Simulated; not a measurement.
# Ir4Zr2, a composed functional: a self-consistent calculation at fixed positions

Program: an electronic-structure code (development build), plane waves with its own PAW datasets. The cell is a known structure type with other elements put in, then strained and with its atoms displaced. It was generated, and needn't be a real material.

## Input

Lengths are in Å, energies in eV and positions fractional. Keys for the starting density, mixing and convergence are left out.

```yaml
crystal:
  lattice:
    - [-0.002258, 3.66342, 3.676045]
    - [3.665867, 0.010462, 3.663325]
    - [3.661082, 3.645915, 0.015247]
  atoms:
    - { symbol: Ir, position: [0.637008, 0.652661, 0.632301] }
    - { symbol: Ir, position: [0.12672, 0.648838, 0.576201] }
    - { symbol: Ir, position: [0.606434, 0.681048, 0.130348] }
    - { symbol: Ir, position: [0.615014, 0.205187, 0.608833] }
    - { symbol: Zr, position: [0.064502, 0.963587, 0.03121] }
    - { symbol: Zr, position: [0.280855, 0.238708, 0.250812] }
kpoints:
  mp_grid: { grid: [3, 3, 3], shift: [0, 0, 0] }
magnetization:
  spin_polarized: false
scf:
  occupations: { method: fermi_dirac }
hamiltonian:
  pseudopotentials: { kind: paw }
  xc:
    exchange: pbe
    correlation: pbe
    exx: { coeff: 0.173, omega: 0.209 }
basis:
  ecutwfc: 420
```

## Result

The hybrid ran on the mesh above. Its free energy and density were then corrected to a 4×4×4 mesh, by adding the change that a PBE run showed between the two meshes.

- Free energy: -56119.3738 eV per cell, -9353.2290 eV per atom (its zero depends on the PAW datasets)
- Valence electrons: 92
- k-points at the start of the run: 14
- Spin: not polarised

Electrons near each atom are the smooth valence density's integral over a sphere (radii in Å: Ir 1.40, Zr 1.40). The spheres may overlap, only waves up to 11 Å⁻¹ are summed, and the values aren't ionic charges.

| Atom | Electrons |
|---|---|
| Ir 1 | 16.47 |
| Ir 2 | 16.59 |
| Ir 3 | 16.54 |
| Ir 4 | 16.45 |
| Zr 5 | 10.22 |
| Zr 6 | 10.06 |

Long-wave Fourier components of the smooth valence density, as its integral over the cell times exp(-iG·r), in electrons:

| h k l | d, Å | Re | Im |
|---|---|---|---|
| 1 0 0 | 4.237 | -13.3 | 5.82 |
| 1 1 1 | 4.234 | -10.5 | -11.1 |
| 0 1 0 | 4.218 | -8.26 | 14.0 |
| 0 0 1 | 4.210 | -13.3 | 4.40 |
| 0 1 1 | 3.665 | 8.39 | -1.61 |
| 1 1 0 | 3.662 | 1.22 | -0.99 |
| 1 0 1 | 3.649 | -5.06 | -3.01 |
| 2 1 1 | 2.595 | 8.17 | -6.67 |
| 1 2 1 | 2.591 | 11.7 | 4.33 |
| 1 0 -1 | 2.589 | 9.88 | -1.11 |
| 1 -1 0 | 2.588 | 8.85 | -5.30 |
| 1 1 2 | 2.583 | 8.46 | 3.83 |
| 0 1 -1 | 2.575 | 9.99 | 5.10 |
| 2 2 1 | 2.212 | 6.75 | -17.4 |

This state isn't known to be the ground state.
